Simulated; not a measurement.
# Sb2Cr2Br2S4, LDA +U: a self-consistent calculation at fixed positions

Program: an electronic-structure code (development build), plane waves with its own PAW datasets. The cell is a known structure type with other elements put in, at an estimated volume. It was generated, and needn't be a real material.

## Input

Lengths are in Å, energies in eV and positions fractional. Keys for the starting density, mixing and convergence are left out.

```yaml
crystal:
  lattice:
    - [0.0, 3.86114112, 0.0]
    - [6.35403713, -1.93057005, 0.0]
    - [0.18382447, 0.0, -9.48753273]
  atoms:
    - { symbol: Sb, position: [0.28673, 0.57346, 0.31185] }
    - { symbol: Sb, position: [0.71327, 0.42654, 0.68815] }
    - { symbol: Cr, position: [0.0, 0.0, 0.0], spin: 3.0 }
    - { symbol: Cr, position: [0.0, 0.0, 0.5], spin: 3.0 }
    - { symbol: Br, position: [0.36487, 0.72974, 0.92411] }
    - { symbol: Br, position: [0.63513, 0.27026, 0.07589] }
    - { symbol: S, position: [0.35424, 0.70848, 0.54971] }
    - { symbol: S, position: [0.64576, 0.29152, 0.45029] }
    - { symbol: S, position: [0.91539, 0.83078, 0.25877] }
    - { symbol: S, position: [0.08461, 0.16922, 0.74123] }
kpoints:
  mp_grid: { grid: [5, 3, 2], shift: [0.0, 0.5, 0.0] }
magnetization:
  spin_polarized: true
scf:
  occupations: { method: fermi_dirac }
hamiltonian:
  pseudopotentials: { kind: paw }
  xc: lda
  hubbard:
    projectors: all-electron-ortho-atomic
    sites:
      - { species: Cr, l: d, u_eff: 6.43 }
      - { species: S, l: p, u_eff: 0.0 }
    v: [{ species: [Cr, S], l: [d, p], v: 0.81, r_cut: 3.057 }]
basis:
  ecutwfc: 420
```

## Result

- Free energy: -28182.5147 eV per cell, -2818.2515 eV per atom (its zero depends on the PAW datasets)
- Energy extrapolated to zero smearing: -28182.5110 eV per cell
- Valence electrons: 96
- k-points at the start of the run: 16
- Spin: collinear
- Total spin moment of the cell: about 8.0 μB

Electrons near each atom are the smooth valence density's integral over a sphere (radii in Å: Sb 1.40, Cr 1.40, Br 1.40, S 1.32). The spheres may overlap, only waves up to 11 Å⁻¹ are summed, and the values aren't ionic charges. The spin moments are the program's own, from other spheres that don't overlap.

| Atom | Electrons | Spin moment, μB |
|---|---|---|
| Sb 1 | 13.02 | 0.01 |
| Sb 2 | 13.02 | 0.01 |
| Cr 3 | 12.81 | 3.68 |
| Cr 4 | 12.89 | 3.65 |
| Br 5 | 6.07 | -0.07 |
| Br 6 | 6.07 | -0.07 |
| S 7 | 5.33 | -0.04 |
| S 8 | 5.33 | -0.04 |
| S 9 | 5.33 | -0.07 |
| S 10 | 5.33 | -0.07 |

Long-wave Fourier components of the smooth valence density, as its integral over the cell times exp(-iG·r), in electrons:

| h k l | d, Å | Re | Im |
|---|---|---|---|
| 0 0 1 | 9.488 | -10.3 | 0.00 |
| 0 1 0 | 6.353 | 2.68 | 0.00 |
| 0 1 1 | 5.327 | 19.5 | 0.00 |
| 0 1 -1 | 5.232 | -1.44 | 0.00 |
| 0 0 2 | 4.744 | 10.7 | 0.00 |
| 0 1 2 | 3.837 | 19.2 | 0.00 |
| 0 1 -2 | 3.766 | 38.3 | 0.00 |
| 1 0 0 | 3.694 | 12.8 | 0.00 |
| 1 -1 0 | 3.694 | 12.8 | 0.00 |
| 1 0 1 | 3.449 | -9.47 | 0.00 |
| 1 -1 -1 | 3.449 | -9.47 | 0.00 |
| 1 0 -1 | 3.436 | 11.1 | 0.00 |
| 1 -1 1 | 3.436 | 11.1 | 0.00 |
| 0 2 0 | 3.176 | 16.3 | 0.00 |

This state isn't known to be the ground state.
